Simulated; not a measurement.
# Ga4S4, r2SCAN: a self-consistent calculation at fixed positions

Program: an electronic-structure code (development build), plane waves with its own PAW datasets. The cell is a known structure type with other elements put in, at an estimated volume. It was generated, and needn't be a real material.

## Input

Lengths are in Å, energies in eV and positions fractional. Keys for the starting density, mixing and convergence are left out.

```yaml
crystal:
  lattice:
    - [3.552289, 0.0, 0.0]
    - [-1.776144, 3.076375, 0.0]
    - [0.0, 0.0, 15.111941]
  atoms:
    - { symbol: Ga, position: [0.33333, 0.66667, 0.177] }
    - { symbol: Ga, position: [0.66666, 0.33333, 0.677] }
    - { symbol: Ga, position: [0.33333, 0.66667, 0.323] }
    - { symbol: Ga, position: [0.66667, 0.33334, 0.823] }
    - { symbol: S, position: [0.33333, 0.66667, 0.6] }
    - { symbol: S, position: [0.66666, 0.33333, 0.1] }
    - { symbol: S, position: [0.33333, 0.66667, 0.9] }
    - { symbol: S, position: [0.66667, 0.33334, 0.4] }
kpoints:
  mp_grid: { grid: [6, 6, 2], shift: [0.0, 0.0, 0.5] }
magnetization:
  spin_polarized: false
scf:
  occupations: { method: fermi_dirac }
  lower_state_search: "off"
hamiltonian:
  pseudopotentials: { kind: paw }
  xc: r2scan
basis:
  ecutwfc: 500
```

## Result

- Free energy: -18789.8570 eV per cell, -2348.7321 eV per atom (its zero depends on the PAW datasets)
- Energy extrapolated to zero smearing: -18789.8570 eV per cell
- Valence electrons: 76
- k-points at the start of the run: 7
- Spin: not polarised

Electrons near each atom are the smooth valence density's integral over a sphere (radii in Å: Ga 1.40, S 1.32). The spheres may overlap, only waves up to 11 Å⁻¹ are summed, and the values aren't ionic charges.

| Atom | Electrons |
|---|---|
| Ga 1 | 12.32 |
| Ga 2 | 12.32 |
| Ga 3 | 12.32 |
| Ga 4 | 12.32 |
| S 5 | 5.36 |
| S 6 | 5.36 |
| S 7 | 5.36 |
| S 8 | 5.36 |

Long-wave Fourier components of the smooth valence density, as its integral over the cell times exp(-iG·r), in electrons:

| h k l | d, Å | Re | Im |
|---|---|---|---|
| 0 0 2 | 7.556 | -22.7 | 0.00 |
| 0 0 4 | 3.778 | -21.8 | 0.00 |
| 0 1 0 | 3.076 | -24.1 | 0.00 |
| 1 0 0 | 3.076 | -24.1 | 0.00 |
| 1 -1 0 | 3.076 | -24.1 | 0.00 |
| 0 1 1 | 3.014 | 22.8 | 0.00 |
| 0 1 -1 | 3.014 | -22.8 | 0.00 |
| 1 0 1 | 3.014 | -22.8 | 0.00 |
| 1 0 -1 | 3.014 | 22.8 | 0.00 |
| 1 -1 1 | 3.014 | 22.8 | 0.00 |
| 1 -1 -1 | 3.014 | -22.8 | 0.00 |
| 0 1 2 | 2.849 | 9.45 | 0.00 |
| 0 1 -2 | 2.849 | 9.45 | 0.00 |
| 1 0 2 | 2.849 | 9.45 | 0.00 |

This state isn't known to be the ground state.
